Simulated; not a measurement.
# Mg2N3B, PBE: a self-consistent calculation at fixed positions

Program: an electronic-structure code (development build), plane waves with its own PAW datasets. The cell is a crystal's, with a point defect. It was generated, and needn't be a real material.

## Input

Lengths are in Å, energies in eV and positions fractional. Keys for the starting density, mixing and convergence are left out.

```yaml
crystal:
  lattice:
    - [3.049944, 0.017088, 0.009134]
    - [0.017311, 3.135295, -0.031773]
    - [0.022739, -0.078078, 7.656303]
  atoms:
    - { symbol: Mg, position: [0.996192, 0.004636, 0.007187] }
    - { symbol: Mg, position: [0.481997, 0.50567, 0.725706] }
    - { symbol: "N", position: [0.499502, 0.449428, 0.005412] }
    - { symbol: "N", position: [0.993195, 0.986226, 0.329865] }
    - { symbol: "N", position: [0.014506, 0.016745, 0.671929] }
    - { symbol: B, position: [0.996504, 0.991454, 0.493732] }
kpoints:
  mp_grid: { grid: [6, 6, 3], shift: [0.5, 0.5, 0.0] }
magnetization:
  spin_polarized: false
scf:
  occupations: { method: fermi_dirac }
  lower_state_search: "off"
hamiltonian:
  pseudopotentials: { kind: paw }
  xc: pbe
basis:
  ecutwfc: 420
```

## Result

- Free energy: -5155.1570 eV per cell, -859.1928 eV per atom (its zero depends on the PAW datasets)
- Energy extrapolated to zero smearing: -5155.0768 eV per cell
- Valence electrons: 38
- k-points at the start of the run: 54
- Spin: not polarised

Electrons near each atom are the smooth valence density's integral over a sphere (radii in Å: Mg 1.40, N 1.02, B 1.15). The spheres may overlap, only waves up to 11 Å⁻¹ are summed, and the values aren't ionic charges.

| Atom | Electrons |
|---|---|
| Mg 1 | 9.32 |
| Mg 2 | 9.38 |
| N 3 | 4.68 |
| N 4 | 4.89 |
| N 5 | 5.14 |
| B 6 | 4.62 |

Long-wave Fourier components of the smooth valence density, as its integral over the cell times exp(-iG·r), in electrons:

| h k l | d, Å | Re | Im |
|---|---|---|---|
| 0 0 1 | 7.655 | 5.54 | 8.40 |
| 0 0 2 | 3.828 | 1.56 | -3.11 |
| 0 1 0 | 3.135 | 5.06 | -1.12 |
| 1 0 0 | 3.050 | 4.80 | -0.81 |
| 0 1 -1 | 2.922 | 0.09 | 5.69 |
| 0 1 1 | 2.880 | 0.72 | -8.34 |
| 1 0 1 | 2.839 | 1.48 | -6.60 |
| 1 0 -1 | 2.827 | -0.87 | 7.26 |
| 0 0 3 | 2.552 | 17.3 | -7.34 |
| 0 1 -2 | 2.450 | 8.34 | -2.68 |
| 0 1 2 | 2.401 | 7.41 | 0.28 |
| 1 0 2 | 2.392 | 7.13 | 2.41 |
| 1 0 -2 | 2.378 | 8.16 | -0.53 |
| 1 1 0 | 2.198 | 19.9 | 1.08 |

This state isn't known to be the ground state.
